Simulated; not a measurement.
# Ca4Cd2As4, a composed functional: a self-consistent calculation at fixed positions

Program: an electronic-structure code (development build), plane waves with its own PAW datasets. The cell matches entry 4326002 of the Crystallography Open Database, at 1.038 times its volume per atom.

## Input

Lengths are in Å, energies in eV and positions fractional. Keys for the starting density, mixing and convergence are left out.

```yaml
crystal:
  lattice:
    - [4.369709, 0.0, 0.0]
    - [2.184855, -8.355274, 0.0]
    - [0.0, 0.0, -7.230172]
  atoms:
    - { symbol: Ca, position: [0.30024, 0.39952, 0.4339] }
    - { symbol: Ca, position: [0.69976, 0.60048, 0.9339] }
    - { symbol: Ca, position: [0.46813, 0.06374, 0.77097] }
    - { symbol: Ca, position: [0.53187, 0.93626, 0.27097] }
    - { symbol: Cd, position: [0.09918, 0.80164, 0.60716] }
    - { symbol: Cd, position: [0.90082, 0.19836, 0.10716] }
    - { symbol: As, position: [0.06407, 0.87186, 0.98353] }
    - { symbol: As, position: [0.93593, 0.12814, 0.48353] }
    - { symbol: As, position: [0.32003, 0.35994, 0.99999] }
    - { symbol: As, position: [0.67997, 0.64006, 0.49999] }
kpoints:
  mp_grid: { grid: [3, 1, 2], shift: [0, 0, 0] }
magnetization:
  spin_polarized: false
scf:
  occupations: { method: fermi_dirac }
hamiltonian:
  pseudopotentials: { kind: paw }
  xc: { preset: r2scan0, exx: 0.063 }
basis:
  ecutwfc: 500
```

## Result

The hybrid ran on the mesh above. Its free energy and density were then corrected to a 4×2×3 mesh, by adding the change that an r2SCAN run showed between the two meshes.

- Free energy: -43291.4318 eV per cell, -4329.1432 eV per atom (its zero depends on the PAW datasets)
- Valence electrons: 140
- k-points at the start of the run: 4
- Spin: not polarised

Electrons near each atom are the smooth valence density's integral over a sphere (radii in Å: Ca 1.40, Cd 1.40, As 1.40). The spheres may overlap, only waves up to 11 Å⁻¹ are summed, and the values aren't ionic charges.

| Atom | Electrons |
|---|---|
| Ca 1 | 8.33 |
| Ca 2 | 8.33 |
| Ca 3 | 8.41 |
| Ca 4 | 8.41 |
| Cd 5 | 18.78 |
| Cd 6 | 18.78 |
| As 7 | 14.12 |
| As 8 | 14.12 |
| As 9 | 14.14 |
| As 10 | 14.14 |

Long-wave Fourier components of the smooth valence density, as the integral over the cell of the density times exp(-iG·r), in electrons:

| h k l | d, Å | Re | Im |
|---|---|---|---|
| 0 1 0 | 8.355 | 15.7 | 0.00 |
| 0 1 1 | 5.467 | -20.2 | -19.5 |
| 0 1 -1 | 5.467 | 20.2 | -19.5 |
| 1 0 0 | 4.228 | 20.0 | 0.00 |
| 1 1 0 | 4.228 | 20.0 | 0.00 |
| 0 2 0 | 4.178 | -17.1 | 0.00 |
| 1 0 1 | 3.650 | 9.44 | -5.00 |
| 1 0 -1 | 3.650 | -9.44 | -5.00 |
| 1 1 1 | 3.650 | -9.44 | 5.00 |
| 1 1 -1 | 3.650 | 9.44 | 5.00 |
| 0 2 1 | 3.617 | 0.39 | 18.4 |
| 0 2 -1 | 3.617 | -0.39 | 18.4 |
| 0 0 2 | 3.615 | 47.8 | -11.8 |
| 1 -1 0 | 3.438 | 20.4 | 0.00 |

This state isn't known to be the ground state.
